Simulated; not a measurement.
# Ir2Br6, revPBE with spin-orbit coupling: a self-consistent calculation at fixed positions

Program: an electronic-structure code (development build), plane waves with its own PAW datasets. The cell is a known structure type with other elements put in, at an estimated volume. It was generated, and needn't be a real material.

## Input

Lengths are in Å, energies in eV and positions fractional. Keys for the starting density, mixing and convergence are left out.

```yaml
crystal:
  lattice:
    - [6.046962, 0.0, 0.0]
    - [0.0, 6.046962, 0.0]
    - [0.0, 0.0, 6.046962]
  atoms:
    - { symbol: Ir, position: [0.0, 0.0, 0.0] }
    - { symbol: Ir, position: [0.5, 0.5, 0.5] }
    - { symbol: Br, position: [0.25, 0.0, 0.5] }
    - { symbol: Br, position: [0.5, 0.75, 0.0] }
    - { symbol: Br, position: [0.75, 0.0, 0.5] }
    - { symbol: Br, position: [0.5, 0.25, 0.0] }
    - { symbol: Br, position: [0.0, 0.5, 0.75] }
    - { symbol: Br, position: [0.0, 0.5, 0.25] }
kpoints:
  mp_grid: { grid: [3, 3, 3], shift: [0.0, 0.0, 0.0] }
magnetization:
  noncollinear: true
  spin_orbit: true
scf:
  occupations: { method: fermi_dirac }
hamiltonian:
  pseudopotentials: { kind: paw_fr }
  xc: revpbe
basis:
  ecutwfc: 420
```

## Result

- Free energy: -40671.5363 eV per cell, -5083.9420 eV per atom (its zero depends on the PAW datasets)
- Energy extrapolated to zero smearing: -40671.2474 eV per cell
- Valence electrons: 76
- k-points at the start of the run: 4
- Spin: spinor wavefunctions, with every site's spin moment under 0.01 μB

Electrons near each atom are the smooth valence density's integral over a sphere (radii in Å: Ir 1.40, Br 1.40). The spheres may overlap, only waves up to 11 Å⁻¹ are summed, and the values aren't ionic charges.

| Atom | Electrons |
|---|---|
| Ir 1 | 15.12 |
| Ir 2 | 15.12 |
| Br 3 | 5.85 |
| Br 4 | 5.85 |
| Br 5 | 5.85 |
| Br 6 | 5.85 |
| Br 7 | 5.85 |
| Br 8 | 5.85 |

Long-wave Fourier components of the smooth valence density, as the integral over the cell of the density times exp(-iG·r), in electrons:

| h k l | d, Å | Re | Im |
|---|---|---|---|
| 0 1 1 | 4.276 | 16.4 | 0.00 |
| 0 1 -1 | 4.276 | 16.4 | 0.00 |
| 1 0 1 | 4.276 | 16.4 | 0.00 |
| 1 0 -1 | 4.276 | 16.4 | 0.00 |
| 1 1 0 | 4.276 | 16.4 | 0.00 |
| 1 -1 0 | 4.276 | 16.4 | 0.00 |
| 0 0 2 | 3.023 | 25.3 | 0.00 |
| 0 2 0 | 3.023 | 25.3 | 0.00 |
| 2 0 0 | 3.023 | 25.3 | 0.00 |
| 0 1 2 | 2.704 | 9.03 | 0.00 |
| 0 1 -2 | 2.704 | 9.03 | 0.00 |
| 0 2 1 | 2.704 | -9.03 | 0.00 |
| 0 2 -1 | 2.704 | -9.03 | 0.00 |
| 1 0 2 | 2.704 | -9.03 | 0.00 |

A later search on this cell and these settings reached a state 47 meV per atom lower, so the state above isn't the ground state.
